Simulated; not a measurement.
# SeCl6, r2SCAN: a self-consistent calculation at fixed positions

Program: an electronic-structure code (development build), plane waves with its own PAW datasets. The system is an isolated atom, molecule or cluster in a periodic box.

## Input

Lengths are in Å, energies in eV and positions fractional. Keys for the starting density, mixing and convergence are left out.

```yaml
crystal:
  lattice:
    - [14.225597, 0.0, 0.0]
    - [0.0, 14.225597, 0.0]
    - [0.0, 0.0, 14.225597]
  atoms:
    - { symbol: Se, position: [0.5, 0.5, 0.5] }
    - { symbol: Cl, position: [0.654917336, 0.5, 0.5] }
    - { symbol: Cl, position: [0.5, 0.654917336, 0.5] }
    - { symbol: Cl, position: [0.345082664, 0.5, 0.5] }
    - { symbol: Cl, position: [0.5, 0.345082664, 0.5] }
    - { symbol: Cl, position: [0.5, 0.5, 0.654917336] }
    - { symbol: Cl, position: [0.5, 0.5, 0.345082664] }
kpoints:
  mp_grid: { grid: [1, 1, 1], shift: [0.0, 0.0, 0.0] }
magnetization:
  spin_polarized: false
scf:
  occupations: { method: methfessel_paxton, width: 0.1686 }
  lower_state_search: "off"
hamiltonian:
  pseudopotentials: { kind: paw }
  xc: r2scan
basis:
  ecutwfc: 500
```

## Result

- Free energy: -11979.6016 eV per cell, -1711.3717 eV per atom (its zero depends on the PAW datasets)
- Energy extrapolated to zero smearing: -11979.6017 eV per cell
- Valence electrons: 58
- k-points at the start of the run: 1
- Spin: not polarised

Electrons near each atom are the smooth valence density's integral over a sphere (radii in Å: Se 1.40, Cl 1.28). The spheres may overlap, only waves up to 11 Å⁻¹ are summed, and the values aren't ionic charges.

| Atom | Electrons |
|---|---|
| Se 1 | 15.68 |
| Cl 2 | 6.20 |
| Cl 3 | 6.20 |
| Cl 4 | 6.20 |
| Cl 5 | 6.20 |
| Cl 6 | 6.20 |
| Cl 7 | 6.20 |

Long-wave Fourier components of the smooth valence density, as its integral over the cell times exp(-iG·r), in electrons:

| h k l | d, Å | Re | Im |
|---|---|---|---|
| 0 0 1 | 14.226 | -50.3 | 0.00 |
| 0 1 0 | 14.226 | -50.3 | 0.00 |
| 1 0 0 | 14.226 | -50.3 | 0.00 |
| 0 1 1 | 10.059 | 43.1 | 0.00 |
| 0 1 -1 | 10.059 | 43.1 | 0.00 |
| 1 0 1 | 10.059 | 43.1 | 0.00 |
| 1 0 -1 | 10.059 | 43.1 | 0.00 |
| 1 1 0 | 10.059 | 43.1 | 0.00 |
| 1 -1 0 | 10.059 | 43.1 | 0.00 |
| 1 1 1 | 8.213 | -36.4 | 0.00 |
| 1 1 -1 | 8.213 | -36.4 | 0.00 |
| 1 -1 1 | 8.213 | -36.4 | 0.00 |
| 1 -1 -1 | 8.213 | -36.4 | 0.00 |
| 0 0 2 | 7.113 | 34.5 | 0.00 |

This state isn't known to be the ground state.
